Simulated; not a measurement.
# Pd3Sn9, PBE: a self-consistent calculation at fixed positions

Program: an electronic-structure code (development build), plane waves with its own PAW datasets. The cell is a slab in vacuum. It was generated, and needn't be a real material.

## Input

Lengths are in Å, energies in eV and positions fractional. Keys for the starting density, mixing and convergence are left out.

```yaml
crystal:
  lattice:
    - [3.929192, 0.0, 0.0]
    - [0.100379, 4.206666, 0.0]
    - [0.0, 0.0, 26.99466441]
  atoms:
    - { symbol: Pd, position: [0.896397, 0.978642, 0.39897288] }
    - { symbol: Pd, position: [0.894605, 0.960324, 0.53553513] }
    - { symbol: Pd, position: [0.882018, 0.96088, 0.68138701] }
    - { symbol: Sn, position: [0.437909, 0.48955, 0.40097476] }
    - { symbol: Sn, position: [0.404886, 0.456471, 0.53764526] }
    - { symbol: Sn, position: [0.302198, 0.463186, 0.68512296] }
    - { symbol: Sn, position: [0.971623, 0.448899, 0.31487704] }
    - { symbol: Sn, position: [0.923073, 0.494115, 0.46532031] }
    - { symbol: Sn, position: [0.840149, 0.464563, 0.61027317] }
    - { symbol: Sn, position: [0.499434, 0.949432, 0.32636325] }
    - { symbol: Sn, position: [0.479782, 0.018761, 0.46744731] }
    - { symbol: Sn, position: [0.41582, 0.998836, 0.6080084] }
kpoints:
  mp_grid: { grid: [5, 4, 1], shift: [0.0, 0.5, 0.0] }
magnetization:
  spin_polarized: false
scf:
  occupations: { method: fermi_dirac }
  lower_state_search: "off"
hamiltonian:
  pseudopotentials: { kind: paw }
  xc: pbe
efield:
  axis: 3
  dipole_correction: true
basis:
  ecutwfc: 420
```

## Result

- Free energy: -75124.4064 eV per cell, -6260.3672 eV per atom (its zero depends on the PAW datasets)
- Energy extrapolated to zero smearing: -75124.3277 eV per cell
- Valence electrons: 180
- k-points at the start of the run: 10
- Spin: not polarised

Electrons near each atom are the smooth valence density's integral over a sphere (radii in Å: Pd 1.40, Sn 1.40). The spheres may overlap, only waves up to 11 Å⁻¹ are summed, and the values aren't ionic charges.

| Atom | Electrons |
|---|---|
| Pd 1 | 17.76 |
| Pd 2 | 17.74 |
| Pd 3 | 17.40 |
| Sn 4 | 12.79 |
| Sn 5 | 12.81 |
| Sn 6 | 12.40 |
| Sn 7 | 12.35 |
| Sn 8 | 12.90 |
| Sn 9 | 12.78 |
| Sn 10 | 12.52 |
| Sn 11 | 12.95 |
| Sn 12 | 12.72 |

Long-wave Fourier components of the smooth valence density, as its integral over the cell times exp(-iG·r), in electrons:

| h k l | d, Å | Re | Im |
|---|---|---|---|
| 0 0 1 | 26.995 | -130 | 4.22 |
| 0 0 2 | 13.497 | 29.7 | -1.84 |
| 0 0 3 | 8.998 | 31.1 | -4.88 |
| 0 0 4 | 6.749 | -20.3 | 7.47 |
| 0 0 5 | 5.399 | -14.7 | -1.86 |
| 0 0 6 | 4.499 | 18.1 | -6.82 |
| 0 1 0 | 4.207 | 11.8 | -0.72 |
| 0 1 1 | 4.157 | -9.00 | 2.99 |
| 0 1 -1 | 4.157 | -10.1 | -1.39 |
| 0 1 2 | 4.016 | 2.03 | -1.52 |
| 0 1 -2 | 4.016 | 5.51 | -0.58 |
| 1 0 0 | 3.928 | 7.11 | 15.9 |
| 1 0 1 | 3.887 | -0.34 | -9.50 |
| 1 0 -1 | 3.887 | -5.18 | -16.8 |

This state isn't known to be the ground state.
